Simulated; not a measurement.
# MnSbPd2, a composed functional: a self-consistent calculation at fixed positions

Program: an electronic-structure code (development build), plane waves with its own PAW datasets. The cell is strained, with displaced atoms. It was generated, and needn't be a real material.

## Input

Lengths are in Å, energies in eV and positions fractional. Keys for the starting density, mixing and convergence are left out.

```yaml
crystal:
  lattice:
    - [-0.001144, 3.208372, 3.208494]
    - [3.212406, -0.000558, 3.207909]
    - [3.210173, 3.205553, 0.001676]
  atoms:
    - { symbol: Mn, position: [0.000537, 0.003385, 0.012036] }
    - { symbol: Sb, position: [0.499271, 0.505509, 0.502034] }
    - { symbol: Pd, position: [0.228956, 0.280608, 0.249024] }
    - { symbol: Pd, position: [0.797815, 0.693239, 0.789338] }
kpoints:
  mp_grid: { grid: [5, 5, 5], shift: [0.0, 0.0, 0.5] }
magnetization:
  spin_polarized: false
scf:
  occupations: { method: fermi_dirac }
  lower_state_search: "off"
hamiltonian:
  pseudopotentials: { kind: paw }
  xc: { exchange: r2scan, correlation: pbesol }
basis:
  ecutwfc: 500
```

## Result

- Free energy: -24402.7038 eV per cell, -6100.6759 eV per atom (its zero depends on the PAW datasets)
- Energy extrapolated to zero smearing: -24402.6310 eV per cell
- Valence electrons: 66
- k-points at the start of the run: 63
- Spin: not polarised

Electrons near each atom are the smooth valence density's integral over a sphere (radii in Å: Mn 1.40, Sb 1.40, Pd 1.40). The spheres may overlap, only waves up to 11 Å⁻¹ are summed, and the values aren't ionic charges.

| Atom | Electrons |
|---|---|
| Mn 1 | 14.26 |
| Sb 2 | 13.20 |
| Pd 3 | 17.45 |
| Pd 4 | 17.48 |

Long-wave Fourier components of the smooth valence density, as the integral over the cell of the density times exp(-iG·r), in electrons:

| h k l | d, Å | Re | Im |
|---|---|---|---|
| 1 0 0 | 3.707 | 7.10 | -0.58 |
| 0 1 0 | 3.706 | -5.94 | -0.50 |
| 1 1 1 | 3.705 | -0.56 | -0.49 |
| 0 0 1 | 3.703 | 4.67 | -1.16 |
| 0 1 1 | 3.212 | -4.22 | -0.56 |
| 1 1 0 | 3.207 | -4.40 | -0.50 |
| 1 0 1 | 3.207 | -2.53 | 3.80 |
| 1 -1 0 | 2.271 | 30.6 | -2.17 |
| 1 2 1 | 2.270 | 32.4 | -2.25 |
| 1 0 -1 | 2.269 | 32.8 | 1.37 |
| 2 1 1 | 2.269 | 31.7 | -4.62 |
| 1 1 2 | 2.268 | 31.9 | -6.03 |
| 0 1 -1 | 2.267 | 31.1 | 3.59 |
| 0 2 1 | 1.937 | 7.44 | -0.15 |

This state isn't known to be the ground state. Spin polarisation was switched off, and a magnetic state may lie much lower.
